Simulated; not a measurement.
# Hg2Ni2, PBE: a self-consistent calculation at fixed positions

Program: an electronic-structure code (development build), plane waves with its own PAW datasets. The cell is a known structure type with other elements put in, at an estimated volume. It was generated, and needn't be a real material.

## Input

Lengths are in Å, energies in eV and positions fractional. Keys for the starting density, mixing and convergence are left out.

```yaml
crystal:
  lattice:
    - [1.91655317, 3.31956394, 0.0]
    - [-1.91655317, 3.31956394, 0.0]
    - [0.0, 0.0, 6.13858521]
  atoms:
    - { symbol: Hg, position: [0.33333, 0.33334, 0.0] }
    - { symbol: Hg, position: [0.66666, 0.66667, 0.5] }
    - { symbol: Ni, position: [0.33333, 0.33334, 0.3821], spin: 2, spin_axis: [1.0, 0.0, 0.0] }
    - { symbol: Ni, position: [0.66666, 0.66667, 0.8821], spin: 2, spin_axis: [1.0, 0.0, 0.0] }
kpoints:
  mp_grid: { grid: [5, 5, 3], shift: [0.0, 0.0, 0.5] }
magnetization:
  noncollinear: true
  spin_orbit: false
  spin_spiral: { q: [0.0, 0.0, 0.0] }
scf:
  occupations: { method: fermi_dirac }
hamiltonian:
  pseudopotentials: { kind: paw }
  xc: pbe
basis:
  ecutwfc: 420
```

## Result

- Free energy: -39301.8677 eV per cell, -9825.4669 eV per atom (its zero depends on the PAW datasets)
- Energy extrapolated to zero smearing: -39301.8331 eV per cell
- Valence electrons: 76
- k-points at the start of the run: 10
- Spin: spinor wavefunctions, with every site's spin moment under 0.01 μB

Electrons near each atom are the smooth valence density's integral over a sphere (radii in Å: Hg 1.40, Ni 1.38). The spheres may overlap, only waves up to 11 Å⁻¹ are summed, and the values aren't ionic charges.

| Atom | Electrons |
|---|---|
| Hg 1 | 18.91 |
| Hg 2 | 18.91 |
| Ni 3 | 18.05 |
| Ni 4 | 18.05 |

Long-wave Fourier components of the smooth valence density, as its integral over the cell times exp(-iG·r), in electrons:

| h k l | d, Å | Re | Im |
|---|---|---|---|
| 0 1 0 | 3.320 | -27.7 | 0.00 |
| 1 0 0 | 3.320 | -27.7 | 0.00 |
| 1 1 0 | 3.320 | -27.7 | 0.00 |
| 0 0 2 | 3.069 | 27.8 | 27.4 |
| 0 1 1 | 2.920 | -15.7 | -3.90 |
| 0 1 -1 | 2.920 | 15.7 | -3.90 |
| 1 0 1 | 2.920 | -15.7 | -3.90 |
| 1 0 -1 | 2.920 | 15.7 | -3.90 |
| 1 1 1 | 2.920 | 15.7 | 3.90 |
| 1 1 -1 | 2.920 | -15.7 | 3.90 |
| 0 1 2 | 2.254 | -10.2 | -11.5 |
| 0 1 -2 | 2.254 | -10.2 | 11.5 |
| 1 0 2 | 2.254 | -10.2 | -11.5 |
| 1 0 -2 | 2.254 | -10.2 | 11.5 |

This state isn't known to be the ground state.
